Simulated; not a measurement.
# AsSc3, a composed functional: a self-consistent calculation at fixed positions

Program: an electronic-structure code (development build), plane waves with its own PAW datasets. The cell is a known structure type with other elements put in, at an estimated volume. It was generated, and needn't be a real material.

## Input

Lengths are in Å, energies in eV and positions fractional. Keys for the starting density, mixing and convergence are left out.

```yaml
crystal:
  lattice:
    - [4.298681, 0.0, 0.0]
    - [0.0, 4.298681, 0.0]
    - [0.0, 0.0, 4.298681]
  atoms:
    - { symbol: As, position: [0.0, 0.0, 0.0] }
    - { symbol: Sc, position: [0.0, 0.5, 0.5] }
    - { symbol: Sc, position: [0.5, 0.0, 0.5] }
    - { symbol: Sc, position: [0.5, 0.5, 0.0] }
kpoints:
  mp_grid: { grid: [4, 4, 4], shift: [0.0, 0.0, 0.0] }
magnetization:
  spin_polarized: false
scf:
  occupations: { method: fermi_dirac }
  lower_state_search: "off"
hamiltonian:
  pseudopotentials: { kind: paw }
  xc:
    exchange: { pbe: { weight: 1.0, kappa: 1.22, mu: 0.2299 } }
    correlation: lda
basis:
  ecutwfc: 420
```

## Result

- Free energy: -11395.8925 eV per cell, -2848.9731 eV per atom (its zero depends on the PAW datasets)
- Energy extrapolated to zero smearing: -11395.7768 eV per cell
- Valence electrons: 48
- k-points at the start of the run: 10
- Spin: not polarised

Electrons near each atom are the smooth valence density's integral over a sphere (radii in Å: As 1.40, Sc 1.40). The spheres may overlap, only waves up to 11 Å⁻¹ are summed, and the values aren't ionic charges.

| Atom | Electrons |
|---|---|
| As 1 | 14.20 |
| Sc 2 | 9.71 |
| Sc 3 | 9.71 |
| Sc 4 | 9.71 |

Long-wave Fourier components of the smooth valence density, as its integral over the cell times exp(-iG·r), in electrons:

| h k l | d, Å | Re | Im |
|---|---|---|---|
| 0 0 1 | 4.299 | 3.90 | 0.00 |
| 0 1 0 | 4.299 | 3.90 | 0.00 |
| 1 0 0 | 4.299 | 3.90 | 0.00 |
| 0 1 1 | 3.040 | 3.91 | 0.00 |
| 0 1 -1 | 3.040 | 3.91 | 0.00 |
| 1 0 1 | 3.040 | 3.91 | 0.00 |
| 1 0 -1 | 3.040 | 3.91 | 0.00 |
| 1 1 0 | 3.040 | 3.91 | 0.00 |
| 1 -1 0 | 3.040 | 3.91 | 0.00 |
| 1 1 1 | 2.482 | 24.8 | 0.00 |
| 1 1 -1 | 2.482 | 24.8 | 0.00 |
| 1 -1 1 | 2.482 | 24.8 | 0.00 |
| 1 -1 -1 | 2.482 | 24.8 | 0.00 |
| 0 0 2 | 2.149 | 21.2 | 0.00 |

This state isn't known to be the ground state.
